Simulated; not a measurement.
# Br2TaIn, BLYP: a self-consistent calculation at fixed positions

Program: an electronic-structure code (development build), plane waves with its own PAW datasets. The cell is a known structure type with other elements put in, then strained and with its atoms displaced. It was generated, and needn't be a real material.

## Input

Lengths are in Å, energies in eV and positions fractional. Keys for the starting density, mixing and convergence are left out.

```yaml
crystal:
  lattice:
    - [0.128632, 3.665867, 3.679424]
    - [3.735292, 0.04867, 3.759387]
    - [3.69023, 3.700768, 0.093732]
  atoms:
    - { symbol: Br, position: [0.204938, 0.270509, 0.236567] }
    - { symbol: Br, position: [0.787453, 0.778496, 0.689333] }
    - { symbol: Ta, position: [0.455482, 0.545181, 0.523643] }
    - { symbol: In, position: [0.001846, 0.085576, 0.919349] }
kpoints:
  mp_grid: { grid: [4, 4, 4], shift: [0.0, 0.0, 0.0] }
magnetization:
  spin_polarized: false
scf:
  occupations: { method: fermi_dirac, width: 0.0606 }
  lower_state_search: "off"
hamiltonian:
  pseudopotentials: { kind: paw }
  xc: blyp
basis:
  ecutwfc: 420
```

## Result

- Free energy: -21156.8201 eV per cell, -5289.2050 eV per atom (its zero depends on the PAW datasets)
- Energy extrapolated to zero smearing: -21156.8025 eV per cell
- Valence electrons: 40
- k-points at the start of the run: 36
- Spin: not polarised

Electrons near each atom are the smooth valence density's integral over a sphere (radii in Å: Br 1.40, Ta 1.40, In 1.40). The spheres may overlap, only waves up to 11 Å⁻¹ are summed, and the values aren't ionic charges.

| Atom | Electrons |
|---|---|
| Br 1 | 6.09 |
| Br 2 | 6.11 |
| Ta 3 | 10.81 |
| In 4 | 11.42 |

Long-wave Fourier components of the smooth valence density, as its integral over the cell times exp(-iG·r), in electrons:

| h k l | d, Å | Re | Im |
|---|---|---|---|
| 1 1 1 | 4.330 | -0.40 | 0.84 |
| 0 1 0 | 4.254 | -0.05 | -2.47 |
| 0 0 1 | 4.185 | -1.60 | 5.70 |
| 1 0 0 | 4.132 | 3.34 | -2.50 |
| 1 1 0 | 3.669 | 8.19 | -3.61 |
| 1 0 1 | 3.658 | 8.28 | 3.28 |
| 0 1 1 | 3.645 | 8.39 | -4.22 |
| 1 2 1 | 2.649 | 14.9 | -6.24 |
| 1 1 2 | 2.612 | 15.1 | 2.71 |
| 2 1 1 | 2.595 | 15.7 | 0.81 |
| 0 1 -1 | 2.587 | 12.4 | -7.88 |
| 1 -1 0 | 2.553 | 13.9 | 6.74 |
| 1 0 -1 | 2.527 | 13.7 | -1.68 |
| 2 2 1 | 2.247 | 1.41 | -2.37 |

This state isn't known to be the ground state.
